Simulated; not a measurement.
# NS2Cl6Sb, r2SCAN with spin-orbit coupling: a self-consistent calculation at fixed positions

Program: an electronic-structure code (development build), plane waves with its own PAW datasets. The cell matches entry 4344270 of the Crystallography Open Database, at 0.971 times its volume per atom.

## Input

Lengths are in Å, energies in eV and positions fractional. Keys for the starting density, mixing and convergence are left out.

```yaml
crystal:
  lattice:
    - [0.0, 0.0, 7.001775]
    - [4.604633, -3.949516, 3.500888]
    - [4.604633, 3.949516, -3.500888]
  atoms:
    - { symbol: "N", position: [0.0, 0.5, 0.5] }
    - { symbol: S, position: [0.1834, 0.3166, 0.6834] }
    - { symbol: S, position: [0.8166, 0.6834, 0.3166] }
    - { symbol: Cl, position: [0.2947, 0.7053, 0.2947] }
    - { symbol: Cl, position: [0.7053, 0.2947, 0.7053] }
    - { symbol: Sb, position: [0.0, 0.0, 0.0] }
    - { symbol: Cl, position: [0.2389, 0.1778, 0.1778] }
    - { symbol: Cl, position: [0.2389, 0.8222, 0.8222] }
    - { symbol: Cl, position: [0.7611, 0.1778, 0.1778] }
    - { symbol: Cl, position: [0.7611, 0.8222, 0.8222] }
kpoints:
  mp_grid: { grid: [4, 3, 3], shift: [0.5, 0.0, 0.0] }
magnetization:
  noncollinear: true
  spin_orbit: true
scf:
  occupations: { method: fermi_dirac }
hamiltonian:
  pseudopotentials: { kind: paw_fr }
  xc: r2scan
basis:
  ecutwfc: 500
```

## Result

- Free energy: -15187.5256 eV per cell, -1518.7526 eV per atom (its zero depends on the PAW datasets)
- Energy extrapolated to zero smearing: -15187.5256 eV per cell
- Valence electrons: 74
- k-points at the start of the run: 12
- Spin: spinor wavefunctions, with every site's spin moment under 0.01 μB

Electrons near each atom are the smooth valence density's integral over a sphere (radii in Å: N 1.02, S 1.32, Cl 1.28, Sb 1.40). The spheres may overlap, only waves up to 11 Å⁻¹ are summed, and the values aren't ionic charges.

| Atom | Electrons |
|---|---|
| N 1 | 5.59 |
| S 2 | 6.00 |
| S 3 | 6.00 |
| Cl 4 | 6.26 |
| Cl 5 | 6.26 |
| Sb 6 | 13.37 |
| Cl 7 | 6.26 |
| Cl 8 | 6.26 |
| Cl 9 | 6.26 |
| Cl 10 | 6.26 |

Long-wave Fourier components of the smooth valence density, as its integral over the cell times exp(-iG·r), in electrons:

| h k l | d, Å | Re | Im |
|---|---|---|---|
| 0 0 1 | 5.996 | 11.4 | 0.00 |
| 0 1 0 | 5.996 | 11.4 | 0.00 |
| 1 0 -1 | 5.574 | 11.1 | 0.00 |
| 1 1 0 | 5.574 | 11.1 | 0.00 |
| 1 1 -1 | 5.240 | 18.3 | 0.00 |
| 1 0 0 | 5.240 | 18.3 | 0.00 |
| 0 1 1 | 4.605 | 20.8 | 0.00 |
| 0 1 -1 | 3.950 | 20.2 | 0.00 |
| 2 1 -1 | 3.501 | 11.0 | 0.00 |
| 1 0 -2 | 3.459 | 12.6 | 0.00 |
| 1 2 0 | 3.459 | 12.6 | 0.00 |
| 1 1 1 | 3.459 | 12.6 | 0.00 |
| 1 -1 -1 | 3.459 | 12.6 | 0.00 |
| 1 1 -2 | 3.223 | 3.18 | 0.00 |

This state isn't known to be the ground state.
